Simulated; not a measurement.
# Co3GdB2, r2SCAN +U: a self-consistent calculation at fixed positions

Program: an electronic-structure code (development build), plane waves with its own PAW datasets. The cell is strained, with displaced atoms. It was generated, and needn't be a real material.

## Input

Lengths are in Å, energies in eV and positions fractional. Keys for the starting density, mixing and convergence are left out.

```yaml
crystal:
  lattice:
    - [2.529116, 4.402725, 0.008091]
    - [-2.526491, 4.40121, -0.021783]
    - [0.017828, -0.004717, 3.01101]
  atoms:
    - { symbol: Co, position: [0.510047, 0.48889, 0.531966], spin: 3.0 }
    - { symbol: Co, position: [0.482408, 0.014511, 0.493639], spin: 3.0 }
    - { symbol: Co, position: [0.992891, 0.506183, 0.486063], spin: 3.0 }
    - { symbol: Gd, position: [0.996306, 0.016633, 0.021617], spin: 7.0 }
    - { symbol: B, position: [0.347426, 0.350512, 0.969623] }
    - { symbol: B, position: [0.688274, 0.662553, 0.025744] }
kpoints:
  mp_grid: { grid: [4, 4, 6], shift: [0.0, 0.5, 0.0] }
magnetization:
  spin_polarized: true
scf:
  occupations: { method: fermi_dirac, width: 0.0398 }
hamiltonian:
  pseudopotentials: { kind: paw }
  xc: r2scan
  hubbard:
    projectors: all-electron-ortho-atomic
    sites:
      - { species: Co, l: d, u_eff: 5.81 }
      - { species: Gd, l: f, u_eff: 6.26 }
basis:
  ecutwfc: 500
```

## Result

- Free energy: -25045.9615 eV per cell, -4174.3269 eV per atom (its zero depends on the PAW datasets)
- Energy extrapolated to zero smearing: -25045.9574 eV per cell
- Valence electrons: 75
- k-points at the start of the run: 48
- Spin: collinear
- Total spin moment of the cell: about 5.9 μB

Electrons near each atom are the smooth valence density's integral over a sphere (radii in Å: Co 1.39, Gd 1.40, B 1.15). The spheres may overlap, only waves up to 11 Å⁻¹ are summed, and the values aren't ionic charges. The spin moments are the program's own, from other spheres that don't overlap.

| Atom | Electrons | Spin moment, μB |
|---|---|---|
| Co 1 | 17.37 | 1.61 |
| Co 2 | 17.18 | -1.72 |
| Co 3 | 17.32 | -1.64 |
| Gd 4 | 15.91 | 7.24 |
| B 5 | 3.13 | -0.01 |
| B 6 | 3.04 | 0.04 |

Long-wave Fourier components of the smooth valence density, as its integral over the cell times exp(-iG·r), in electrons:

| h k l | d, Å | Re | Im |
|---|---|---|---|
| 1 1 0 | 4.402 | -3.02 | -1.08 |
| 1 0 0 | 4.385 | -2.98 | 0.51 |
| 0 1 0 | 4.383 | -3.54 | -3.12 |
| 0 0 1 | 3.011 | -24.4 | -0.45 |
| 2 1 0 | 2.539 | -0.81 | 0.45 |
| 1 2 0 | 2.537 | -0.85 | -2.48 |
| 1 -1 0 | 2.528 | -0.65 | -3.83 |
| 0 1 -1 | 2.495 | 18.1 | 3.46 |
| 1 0 1 | 2.492 | 18.9 | -3.68 |
| 1 1 -1 | 2.489 | 19.6 | -2.94 |
| 1 1 1 | 2.482 | 18.6 | 2.25 |
| 1 0 -1 | 2.472 | 18.3 | 4.36 |
| 0 1 1 | 2.468 | 18.7 | -2.35 |
| 2 2 0 | 2.201 | 37.6 | -0.26 |

This state isn't known to be the ground state.
